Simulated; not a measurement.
# YbO6C3H3, PBE: a self-consistent calculation at fixed positions

Program: an electronic-structure code (development build), plane waves with its own PAW datasets. The cell is a known structure type with other elements put in, then strained and with its atoms displaced. It was generated, and needn't be a real material.

## Input

Lengths are in Å, energies in eV and positions fractional. Keys for the starting density, mixing and convergence are left out.

```yaml
crystal:
  lattice:
    - [5.117181, 3.004889, 1.366778]
    - [-5.150836, 3.079905, 1.329036]
    - [0.048138, -6.082007, 1.341639]
  atoms:
    - { symbol: Yb, position: [0.455065, 0.441963, 0.468944] }
    - { symbol: O, position: [0.3507, 0.361477, 0.782489] }
    - { symbol: O, position: [0.798111, 0.396307, 0.40085] }
    - { symbol: O, position: [0.368788, 0.776051, 0.35796] }
    - { symbol: O, position: [0.0489, 0.061709, 0.802322] }
    - { symbol: O, position: [0.824388, 0.080472, 0.065915] }
    - { symbol: O, position: [0.080965, 0.803859, 0.056488] }
    - { symbol: C, position: [0.117653, 0.102377, 0.640221] }
    - { symbol: C, position: [0.673628, 0.098078, 0.116863] }
    - { symbol: C, position: [0.113729, 0.659371, 0.116499] }
    - { symbol: H, position: [0.881437, 0.878262, 0.371605] }
    - { symbol: H, position: [0.360731, 0.868956, 0.863168] }
    - { symbol: H, position: [0.861728, 0.332185, 0.835208] }
kpoints:
  mp_grid: { grid: [5, 5, 5], shift: [0.5, 0.5, 0.5] }
magnetization:
  spin_polarized: false
scf:
  occupations: { method: fermi_dirac }
  lower_state_search: "off"
hamiltonian:
  pseudopotentials: { kind: paw }
  xc: pbe
basis:
  ecutwfc: 420
```

## Result

- Free energy: -17997.3563 eV per cell, -1384.4120 eV per atom (its zero depends on the PAW datasets)
- Energy extrapolated to zero smearing: -17997.2122 eV per cell
- Valence electrons: 75
- k-points at the start of the run: 63
- Spin: not polarised

Electrons near each atom are the smooth valence density's integral over a sphere (radii in Å: Yb 1.40, O 0.95, C 1.06, H 0.66). The spheres may overlap, only waves up to 11 Å⁻¹ are summed, and the values aren't ionic charges.

| Atom | Electrons |
|---|---|
| Yb 1 | 21.81 |
| O 2 | 6.31 |
| O 3 | 5.79 |
| O 4 | 6.13 |
| O 5 | 5.89 |
| O 6 | 6.22 |
| O 7 | 6.16 |
| C 8 | 6.41 |
| C 9 | 5.82 |
| C 10 | 6.49 |
| H 11 | 1.00 |
| H 12 | 0.80 |
| H 13 | 0.74 |

Long-wave Fourier components of the smooth valence density, as its integral over the cell times exp(-iG·r), in electrons:

| h k l | d, Å | Re | Im |
|---|---|---|---|
| 0 1 -1 | 5.266 | 17.3 | 3.39 |
| 1 0 -1 | 5.200 | 18.5 | -0.05 |
| 1 -1 0 | 5.133 | 17.6 | -0.67 |
| 0 0 1 | 3.690 | -10.6 | -5.15 |
| 1 0 0 | 3.686 | -7.68 | -8.05 |
| 0 1 0 | 3.676 | -9.26 | -8.38 |
| 1 1 -2 | 3.041 | 4.95 | 6.67 |
| 1 1 -1 | 3.026 | -11.3 | 9.96 |
| 1 -1 1 | 3.014 | -14.8 | 15.9 |
| 1 -2 1 | 3.001 | 2.04 | -0.54 |
| 1 -1 -1 | 2.979 | -14.8 | -10.9 |
| 2 -1 -1 | 2.964 | 1.14 | -1.83 |
| 0 2 -2 | 2.633 | 25.2 | 5.22 |
| 0 1 -2 | 2.626 | -14.0 | 10.8 |

This state isn't known to be the ground state.
